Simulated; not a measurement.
# Rb2P2O8H4, r2SCAN: a self-consistent calculation at fixed positions

Program: an electronic-structure code (development build), plane waves with its own PAW datasets. The cell is a known structure type with other elements put in, at an estimated volume, with no exact symmetry. It was generated, and needn't be a real material.

## Input

Lengths are in Å, energies in eV and positions fractional. Keys for the starting density, mixing and convergence are left out.

```yaml
crystal:
  lattice:
    - [-0.03855178, 5.16212499, 3.40151306]
    - [-0.08725513, -5.14226748, 3.37146824]
    - [5.21975416, 0.01463284, -3.48248649]
  atoms:
    - { symbol: Rb, position: [0.507178, 0.518496, 0.999097] }
    - { symbol: Rb, position: [0.263932, 0.762082, 0.500698] }
    - { symbol: P, position: [0.002767, 0.005082, 0.00623] }
    - { symbol: P, position: [0.747235, 0.248171, 0.502867] }
    - { symbol: O, position: [0.273763, 0.212392, 0.231626] }
    - { symbol: O, position: [0.972183, 0.041792, 0.771254] }
    - { symbol: O, position: [0.804356, 0.227917, 0.266854] }
    - { symbol: O, position: [0.973465, 0.518796, 0.737621] }
    - { symbol: O, position: [0.965996, 0.728871, 0.934152] }
    - { symbol: O, position: [0.804909, 0.035936, 0.069928] }
    - { symbol: O, position: [0.775892, 0.043836, 0.563465] }
    - { symbol: O, position: [0.465301, 0.199341, 0.425899] }
    - { symbol: H, position: [0.292646, 0.363045, 0.37019] }
    - { symbol: H, position: [0.983496, 0.917249, 0.626742] }
    - { symbol: H, position: [0.640945, 0.220855, 0.112839] }
    - { symbol: H, position: [0.105689, 0.534336, 0.864372] }
kpoints:
  mp_grid: { grid: [4, 4, 4], shift: [0.0, 0.0, 0.5] }
magnetization:
  spin_polarized: false
scf:
  occupations: { method: gaussian, width: 0.0219 }
  lower_state_search: "off"
hamiltonian:
  pseudopotentials: { kind: paw }
  xc: r2scan
basis:
  ecutwfc: 500
```

## Result

- Free energy: -12660.7389 eV per cell, -791.2962 eV per atom (its zero depends on the PAW datasets)
- Energy extrapolated to zero smearing: -12660.7384 eV per cell
- Valence electrons: 80
- k-points at the start of the run: 32
- Spin: not polarised

Electrons near each atom are the smooth valence density's integral over a sphere (radii in Å: Rb 1.40, P 1.39, O 0.95, H 0.66). The spheres may overlap, only waves up to 11 Å⁻¹ are summed, and the values aren't ionic charges.

| Atom | Electrons |
|---|---|
| Rb 1 | 7.52 |
| Rb 2 | 7.52 |
| P 3 | 11.07 |
| P 4 | 10.30 |
| O 5 | 6.36 |
| O 6 | 6.23 |
| O 7 | 6.13 |
| O 8 | 6.37 |
| O 9 | 6.11 |
| O 10 | 6.25 |
| O 11 | 6.17 |
| O 12 | 6.12 |
| H 13 | 1.02 |
| H 14 | 0.92 |
| H 15 | 0.74 |
| H 16 | 1.28 |

Long-wave Fourier components of the smooth valence density, as the integral over the cell of the density times exp(-iG·r), in electrons:

| h k l | d, Å | Re | Im |
|---|---|---|---|
| 0 0 1 | 5.154 | 0.41 | -0.33 |
| 1 -1 0 | 5.152 | -0.17 | 1.63 |
| 0 1 -1 | 5.027 | 10.1 | 10.2 |
| 1 0 -1 | 5.026 | 10.5 | -10.2 |
| 1 0 0 | 4.917 | 11.1 | 8.70 |
| 0 1 0 | 4.875 | 10.4 | -10.6 |
| 1 -1 1 | 3.661 | 17.2 | -0.85 |
| 1 -1 -1 | 3.626 | 17.8 | 0.67 |
| 1 1 -1 | 3.385 | 1.68 | -0.20 |
| 0 1 -2 | 2.983 | 4.23 | 16.3 |
| 1 0 -2 | 2.973 | -16.1 | 3.69 |
| 1 -2 1 | 2.950 | -12.4 | 3.56 |
| 2 -1 -1 | 2.949 | 3.63 | -13.4 |
| 2 -1 0 | 2.936 | -14.6 | -1.83 |

This state isn't known to be the ground state.
